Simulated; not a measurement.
# C2Nd, PBEsol: a self-consistent calculation at fixed positions

Program: an electronic-structure code (development build), plane waves with its own PAW datasets. The cell matches entry 1528323 of the Crystallography Open Database, at 1.041 times its volume per atom.

## Input

Lengths are in Å, energies in eV and positions fractional. Keys for the starting density, mixing and convergence are left out.

```yaml
crystal:
  lattice:
    - [0.0, 3.871809, 0.0]
    - [3.871809, 0.0, 0.0]
    - [1.935905, 1.935905, -3.238333]
  atoms:
    - { symbol: C, position: [0.399, 0.399, 0.202] }
    - { symbol: C, position: [0.601, 0.601, 0.798] }
    - { symbol: Nd, position: [0.0, 0.0, 0.0] }
kpoints:
  mp_grid: { grid: [5, 5, 6], shift: [0.5, 0.5, 0.0] }
magnetization:
  spin_polarized: false
scf:
  occupations: { method: fermi_dirac }
  lower_state_search: "off"
hamiltonian:
  pseudopotentials: { kind: paw }
  xc: pbesol
basis:
  ecutwfc: 420
```

## Result

- Free energy: -7728.0006 eV per cell, -2576.0002 eV per atom (its zero depends on the PAW datasets)
- Energy extrapolated to zero smearing: -7727.7347 eV per cell
- Valence electrons: 22
- k-points at the start of the run: 48
- Spin: not polarised

Electrons near each atom are the smooth valence density's integral over a sphere (radii in Å: C 1.06, Nd 1.40). The spheres may overlap, only waves up to 11 Å⁻¹ are summed, and the values aren't ionic charges.

| Atom | Electrons |
|---|---|
| C 1 | 4.12 |
| C 2 | 4.12 |
| Nd 3 | 11.46 |

Long-wave Fourier components of the smooth valence density, as its integral over the cell times exp(-iG·r), in electrons:

| h k l | d, Å | Re | Im |
|---|---|---|---|
| 0 1 0 | 3.323 | 3.19 | 0.00 |
| 0 1 1 | 3.323 | 3.19 | 0.00 |
| 1 0 1 | 3.323 | 3.19 | 0.00 |
| 1 0 0 | 3.323 | 3.19 | 0.00 |
| 0 0 1 | 3.238 | 8.39 | 0.00 |
| 1 1 1 | 2.738 | 10.1 | 0.00 |
| 1 -1 0 | 2.738 | 10.1 | 0.00 |
| 1 1 2 | 2.091 | 4.30 | 0.00 |
| 1 -1 1 | 2.091 | 4.30 | 0.00 |
| 1 1 0 | 2.091 | 4.30 | 0.00 |
| 1 -1 -1 | 2.091 | 4.30 | 0.00 |
| 0 2 1 | 1.936 | 5.13 | 0.00 |
| 2 0 1 | 1.936 | 5.13 | 0.00 |
| 0 1 -1 | 1.886 | 3.26 | 0.00 |

This state isn't known to be the ground state.
